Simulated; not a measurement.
# Rb2NdSi2, PBE +U with spin-orbit coupling: a self-consistent calculation at fixed positions

Program: an electronic-structure code (development build), plane waves with its own PAW datasets. The cell is a known structure type with other elements put in, then strained and with its atoms displaced. It was generated, and needn't be a real material.

## Input

Lengths are in Å, energies in eV and positions fractional. Keys for the starting density, mixing and convergence are left out.

```yaml
crystal:
  lattice:
    - [-0.020012, 5.057809, 0.010887]
    - [5.025041, -0.020012, -0.019894]
    - [2.525923, 2.506088, -5.856585]
  atoms:
    - { symbol: Rb, position: [0.770077, 0.241298, 0.490834] }
    - { symbol: Rb, position: [0.203366, 0.730635, 0.527571] }
    - { symbol: Nd, position: [0.966134, 0.035748, 0.007585], spin: 3, spin_axis: [-0.00396, 0.99999, 0.00215] }
    - { symbol: Si, position: [0.391304, 0.349137, 0.258443] }
    - { symbol: Si, position: [0.624548, 0.598526, 0.76231] }
kpoints:
  mp_grid: { grid: [4, 4, 3], shift: [0.5, 0.5, 0.5] }
magnetization:
  noncollinear: true
  spin_orbit: true
scf:
  occupations: { method: gaussian, width: 0.0924 }
hamiltonian:
  pseudopotentials: { kind: paw_fr }
  xc: pbe
  hubbard:
    projectors: all-electron-ortho-atomic
    sites: [{ species: Nd, l: f, u_eff: 5.37 }]
basis:
  ecutwfc: 420
```

## Result

- Free energy: -15139.8850 eV per cell, -3027.9770 eV per atom (its zero depends on the PAW datasets)
- Energy extrapolated to zero smearing: -15139.8801 eV per cell
- Valence electrons: 40
- k-points at the start of the run: 48
- Spin: spinor wavefunctions
- Total spin moment of the cell: about (0.1, 0.4, -4.0) μB

Electrons near each atom are the smooth valence density's integral over a sphere (radii in Å: Rb 1.40, Nd 1.40, Si 1.40). The spheres may overlap, only waves up to 11 Å⁻¹ are summed, and the values aren't ionic charges. The spin moments are the program's own, under a smooth weight round each atom that overlaps its neighbours', so an atom can show some of a neighbour's spin and they needn't add up to the total.

| Atom | Electrons | Spin moment (x, y, z), μB |
|---|---|---|
| Rb 1 | 7.65 | 0.00, 0.00, 0.00 |
| Rb 2 | 7.65 | 0.00, 0.00, 0.00 |
| Nd 3 | 11.60 | 0.05, 0.37, -3.50 |
| Si 4 | 3.05 | 0.00, 0.00, 0.02 |
| Si 5 | 3.06 | 0.00, 0.00, 0.02 |

Eigenvalues of the Hubbard occupation matrices (spin and orbital together):

- Nd 3 4f: 0.00 0.00 0.00 0.00 0.00 0.00 0.00 0.00 0.00 0.00 0.94 0.98 0.99 0.99

Long-wave Fourier components of the smooth valence density, as its integral over the cell times exp(-iG·r), in electrons:

| h k l | d, Å | Re | Im |
|---|---|---|---|
| 0 0 1 | 5.852 | -2.80 | 0.28 |
| 1 0 0 | 4.650 | 8.43 | 2.51 |
| 1 0 1 | 4.636 | 5.14 | 2.00 |
| 0 1 1 | 4.631 | 4.89 | -3.04 |
| 0 1 0 | 4.604 | 5.65 | -2.82 |
| 1 -1 0 | 3.579 | 0.48 | 2.79 |
| 1 1 1 | 3.551 | 1.31 | -1.44 |
| 1 0 -1 | 3.095 | 5.77 | 1.42 |
| 0 1 2 | 3.093 | 10.0 | -2.16 |
| 1 0 2 | 3.083 | 8.54 | 0.46 |
| 0 1 -1 | 3.070 | 9.74 | -0.63 |
| 1 -1 -1 | 3.065 | 14.3 | 3.60 |
| 1 -1 1 | 3.041 | 14.6 | 2.09 |
| 1 1 2 | 3.039 | 15.1 | -0.26 |

This state isn't known to be the ground state. An open f shell has many self-consistent states, and a run often ends in a higher one.
